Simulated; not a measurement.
# CsZn4Ge3, PBE: a self-consistent calculation at fixed positions

Program: an electronic-structure code (development build), plane waves with its own PAW datasets. The cell is a known structure type with other elements put in, then strained and with its atoms displaced. It was generated, and needn't be a real material.

## Input

Lengths are in Å, energies in eV and positions fractional. Keys for the starting density, mixing and convergence are left out.

```yaml
crystal:
  lattice:
    - [4.150252, 0.051565, 0.014533]
    - [0.051565, 4.168651, 0.0809]
    - [0.036077, 0.200824, 10.067148]
  atoms:
    - { symbol: Cs, position: [0.014176, 0.024368, 0.513664] }
    - { symbol: Zn, position: [0.026333, 0.559119, 0.149304] }
    - { symbol: Zn, position: [0.531329, 0.993544, 0.169577] }
    - { symbol: Zn, position: [0.026157, 0.465493, 0.825129] }
    - { symbol: Zn, position: [0.495823, 0.001105, 0.818047] }
    - { symbol: Ge, position: [0.518249, 0.475662, 0.302134] }
    - { symbol: Ge, position: [0.450059, 0.533278, 0.713526] }
    - { symbol: Ge, position: [0.958088, 0.997728, 0.004989] }
kpoints:
  mp_grid: { grid: [4, 4, 2], shift: [0.0, 0.5, 0.0] }
magnetization:
  spin_polarized: false
scf:
  occupations: { method: fermi_dirac }
  lower_state_search: "off"
hamiltonian:
  pseudopotentials: { kind: paw }
  xc: pbe
basis:
  ecutwfc: 420
```

## Result

- Free energy: -31830.1978 eV per cell, -3978.7747 eV per atom (its zero depends on the PAW datasets)
- Energy extrapolated to zero smearing: -31830.1496 eV per cell
- Valence electrons: 99
- k-points at the start of the run: 16
- Spin: not polarised

Electrons near each atom are the smooth valence density's integral over a sphere (radii in Å: Cs 1.40, Zn 1.40, Ge 1.40). The spheres may overlap, only waves up to 11 Å⁻¹ are summed, and the values aren't ionic charges.

| Atom | Electrons |
|---|---|
| Cs 1 | 6.73 |
| Zn 2 | 11.37 |
| Zn 3 | 11.39 |
| Zn 4 | 11.53 |
| Zn 5 | 11.43 |
| Ge 6 | 12.93 |
| Ge 7 | 13.36 |
| Ge 8 | 12.99 |

Long-wave Fourier components of the smooth valence density, as its integral over the cell times exp(-iG·r), in electrons:

| h k l | d, Å | Re | Im |
|---|---|---|---|
| 0 0 1 | 10.061 | 20.5 | 2.00 |
| 0 0 2 | 5.031 | -24.1 | -2.22 |
| 0 1 0 | 4.165 | -5.31 | 1.83 |
| 1 0 0 | 4.149 | -6.44 | -1.26 |
| 0 1 1 | 3.903 | 12.8 | 1.16 |
| 1 0 1 | 3.845 | 20.0 | 3.21 |
| 1 0 -1 | 3.827 | 6.76 | 2.31 |
| 0 1 -1 | 3.796 | 10.3 | 3.08 |
| 0 0 3 | 3.354 | -12.8 | -8.59 |
| 0 1 2 | 3.272 | 34.1 | -3.92 |
| 1 0 2 | 3.211 | 31.6 | 1.16 |
| 1 0 -2 | 3.191 | 32.5 | 8.30 |
| 0 1 -2 | 3.148 | 20.0 | 1.77 |
| 1 1 0 | 2.976 | -0.83 | 8.34 |

This state isn't known to be the ground state.
